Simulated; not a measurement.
# Lu3SiGa2Bi3, a composed functional: a self-consistent calculation at fixed positions

Program: an electronic-structure code (development build), plane waves with its own PAW datasets. The cell is a known structure type with other elements put in, then strained and with its atoms displaced. It was generated, and needn't be a real material.

## Input

Lengths are in Å, energies in eV and positions fractional. Keys for the starting density, mixing and convergence are left out.

```yaml
crystal:
  lattice:
    - [3.831174, 6.478427, -0.021618]
    - [-3.768645, 6.442326, 0.032305]
    - [-0.032908, 0.003766, 4.562213]
  atoms:
    - { symbol: Lu, position: [0.553609, 0.415367, 0.523707] }
    - { symbol: Lu, position: [0.45886, 0.951426, 0.489038] }
    - { symbol: Lu, position: [0.974838, 0.554195, 0.521357] }
    - { symbol: Si, position: [0.996495, 0.980065, 0.546394] }
    - { symbol: Ga, position: [0.335234, 0.337119, 0.995424] }
    - { symbol: Ga, position: [0.679708, 0.665236, 0.103153] }
    - { symbol: Bi, position: [0.236541, 0.779593, 0.997989] }
    - { symbol: Bi, position: [0.769596, 0.964152, 0.039012] }
    - { symbol: Bi, position: [0.972502, 0.247894, 0.019523] }
kpoints:
  mp_grid: { grid: [3, 3, 4], shift: [0.5, 0.0, 0.5] }
magnetization:
  spin_polarized: false
scf:
  occupations: { method: fermi_dirac }
  lower_state_search: "off"
hamiltonian:
  pseudopotentials: { kind: paw }
  xc: { exchange: r2scan, correlation: pbesol }
basis:
  ecutwfc: 500
```

## Result

- Free energy: -89774.9372 eV per cell, -9974.9930 eV per atom (its zero depends on the PAW datasets)
- Energy extrapolated to zero smearing: -89774.8533 eV per cell
- Valence electrons: 150
- k-points at the start of the run: 18
- Spin: not polarised

Electrons near each atom are the smooth valence density's integral over a sphere (radii in Å: Lu 1.40, Si 1.40, Ga 1.40, Bi 1.40). The spheres may overlap, only waves up to 11 Å⁻¹ are summed, and the values aren't ionic charges.

| Atom | Electrons |
|---|---|
| Lu 1 | 22.72 |
| Lu 2 | 22.78 |
| Lu 3 | 22.78 |
| Si 4 | 3.25 |
| Ga 5 | 11.98 |
| Ga 6 | 12.32 |
| Bi 7 | 12.98 |
| Bi 8 | 13.02 |
| Bi 9 | 12.97 |

Long-wave Fourier components of the smooth valence density, as its integral over the cell times exp(-iG·r), in electrons:

| h k l | d, Å | Re | Im |
|---|---|---|---|
| 1 0 0 | 6.578 | -13.7 | 8.04 |
| 0 1 0 | 6.523 | -13.4 | 6.02 |
| 1 1 0 | 6.460 | -14.6 | -3.64 |
| 0 0 1 | 4.562 | -11.4 | -5.12 |
| 1 -1 0 | 3.800 | -8.98 | -7.64 |
| 1 0 -1 | 3.769 | 11.9 | -7.22 |
| 2 1 0 | 3.762 | -9.39 | -3.30 |
| 0 1 1 | 3.762 | 21.8 | -7.41 |
| 1 2 0 | 3.732 | 2.29 | -21.1 |
| 1 1 1 | 3.729 | 9.75 | 9.42 |
| 1 0 1 | 3.729 | 25.4 | -1.83 |
| 1 1 -1 | 3.723 | 21.7 | -1.33 |
| 0 1 -1 | 3.715 | 10.2 | 2.52 |
| 2 0 0 | 3.289 | 28.7 | 7.98 |

This state isn't known to be the ground state.
